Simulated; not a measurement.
# SnGaV2Fe4, a composed functional: a self-consistent calculation at fixed positions

Program: an electronic-structure code (development build), plane waves with its own PAW datasets. The cell is a crystal's, with a point defect. It was generated, and needn't be a real material.

## Input

Lengths are in Å, energies in eV and positions fractional. Keys for the starting density, mixing and convergence are left out.

```yaml
crystal:
  lattice:
    - [-2.969044, -0.00155, 2.947326]
    - [2.986107, 0.008824, 2.964389]
    - [0.010374, 5.896779, 0.007274]
  atoms:
    - { symbol: Sn, position: [0.008611, 0.980508, 0.996341] }
    - { symbol: Ga, position: [0.504682, 0.494242, 0.477481] }
    - { symbol: V, position: [0.015164, 0.985595, 0.503742] }
    - { symbol: V, position: [0.501224, 0.48937, 0.001733] }
    - { symbol: Fe, position: [0.993519, 0.483711, 0.23289] }
    - { symbol: Fe, position: [0.478205, 0.009224, 0.757033] }
    - { symbol: Fe, position: [0.986572, 0.506598, 0.759992] }
    - { symbol: Fe, position: [0.484551, 0.019952, 0.257015] }
kpoints:
  mp_grid: { grid: [4, 4, 3], shift: [0.0, 0.5, 0.5] }
magnetization:
  spin_polarized: false
scf:
  occupations: { method: fermi_dirac, width: 0.1149 }
  lower_state_search: "off"
hamiltonian:
  pseudopotentials: { kind: paw }
  xc: { exchange: pbe, correlation: pbe }
basis:
  ecutwfc: 420
```

## Result

- Free energy: -33554.3865 eV per cell, -4194.2983 eV per atom (its zero depends on the PAW datasets)
- Energy extrapolated to zero smearing: -33554.2241 eV per cell
- Valence electrons: 117
- k-points at the start of the run: 24
- Spin: not polarised

Electrons near each atom are the smooth valence density's integral over a sphere (radii in Å: Sn 1.40, Ga 1.40, V 1.40, Fe 1.40). The spheres may overlap, only waves up to 11 Å⁻¹ are summed, and the values aren't ionic charges.

| Atom | Electrons |
|---|---|
| Sn 1 | 12.91 |
| Ga 2 | 12.42 |
| V 3 | 12.33 |
| V 4 | 12.49 |
| Fe 5 | 16.11 |
| Fe 6 | 16.03 |
| Fe 7 | 16.03 |
| Fe 8 | 16.08 |

Long-wave Fourier components of the smooth valence density, as its integral over the cell times exp(-iG·r), in electrons:

| h k l | d, Å | Re | Im |
|---|---|---|---|
| 0 0 1 | 5.897 | 2.84 | -1.17 |
| 0 1 0 | 4.207 | -0.43 | -2.16 |
| 1 0 0 | 4.183 | -0.22 | -2.60 |
| 0 1 1 | 3.432 | -4.34 | 1.83 |
| 0 1 -1 | 3.418 | 1.10 | -1.92 |
| 1 0 -1 | 3.413 | 2.61 | -1.69 |
| 1 0 1 | 3.411 | 2.67 | 2.24 |
| 1 -1 0 | 2.978 | -11.7 | -9.74 |
| 1 1 0 | 2.956 | -11.9 | -1.64 |
| 0 0 2 | 2.948 | -11.9 | 3.35 |
| 1 -1 -1 | 2.662 | -4.58 | 1.06 |
| 1 -1 1 | 2.654 | -1.21 | -0.87 |
| 1 1 1 | 2.645 | -2.84 | -0.35 |
| 1 1 -1 | 2.640 | -3.02 | 1.72 |

This state isn't known to be the ground state.
